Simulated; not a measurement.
# BiRh3, revPBE: a self-consistent calculation at fixed positions

Program: an electronic-structure code (development build), plane waves with its own PAW datasets. The cell is a known structure type with other elements put in, then strained and with its atoms displaced. It was generated, and needn't be a real material.

## Input

Lengths are in Å, energies in eV and positions fractional. Keys for the starting density, mixing and convergence are left out.

```yaml
crystal:
  lattice:
    - [4.115797, -0.022751, 0.007154]
    - [-0.022751, 4.063292, 0.0331]
    - [0.007154, 0.0331, 4.054338]
  atoms:
    - { symbol: Bi, position: [0.003448, 0.998092, 0.986653] }
    - { symbol: Rh, position: [0.989795, 0.458587, 0.520648] }
    - { symbol: Rh, position: [0.510893, 0.01507, 0.530072] }
    - { symbol: Rh, position: [0.543888, 0.524814, 0.025196] }
kpoints:
  mp_grid: { grid: [5, 5, 5], shift: [0.5, 0.0, 0.5] }
magnetization:
  spin_polarized: false
scf:
  occupations: { method: fermi_dirac }
  lower_state_search: "off"
hamiltonian:
  pseudopotentials: { kind: paw }
  xc: revpbe
basis:
  ecutwfc: 420
```

## Result

- Free energy: -31631.9013 eV per cell, -7907.9753 eV per atom (its zero depends on the PAW datasets)
- Energy extrapolated to zero smearing: -31631.8471 eV per cell
- Valence electrons: 66
- k-points at the start of the run: 63
- Spin: not polarised

Electrons near each atom are the smooth valence density's integral over a sphere (radii in Å: Bi 1.40, Rh 1.40). The spheres may overlap, only waves up to 11 Å⁻¹ are summed, and the values aren't ionic charges.

| Atom | Electrons |
|---|---|
| Bi 1 | 13.01 |
| Rh 2 | 16.26 |
| Rh 3 | 16.23 |
| Rh 4 | 16.22 |

Long-wave Fourier components of the smooth valence density, as its integral over the cell times exp(-iG·r), in electrons:

| h k l | d, Å | Re | Im |
|---|---|---|---|
| 1 0 0 | 4.116 | -2.36 | 5.12 |
| 0 1 0 | 4.063 | -2.32 | -2.45 |
| 0 0 1 | 4.054 | -2.71 | 2.96 |
| 1 -1 0 | 2.908 | -2.70 | 0.26 |
| 0 1 1 | 2.893 | -2.00 | 8.22 |
| 1 0 1 | 2.893 | -2.19 | 2.88 |
| 1 0 -1 | 2.883 | -2.66 | -0.31 |
| 1 1 0 | 2.875 | -3.09 | -6.05 |
| 0 1 -1 | 2.846 | -3.55 | 2.40 |
| 1 -1 -1 | 2.373 | 30.8 | 0.88 |
| 1 1 1 | 2.361 | 28.8 | -5.53 |
| 1 -1 1 | 2.353 | 29.9 | -6.06 |
| 1 1 -1 | 2.330 | 29.2 | 1.08 |
| 2 0 0 | 2.058 | 24.4 | -3.90 |

This state isn't known to be the ground state.
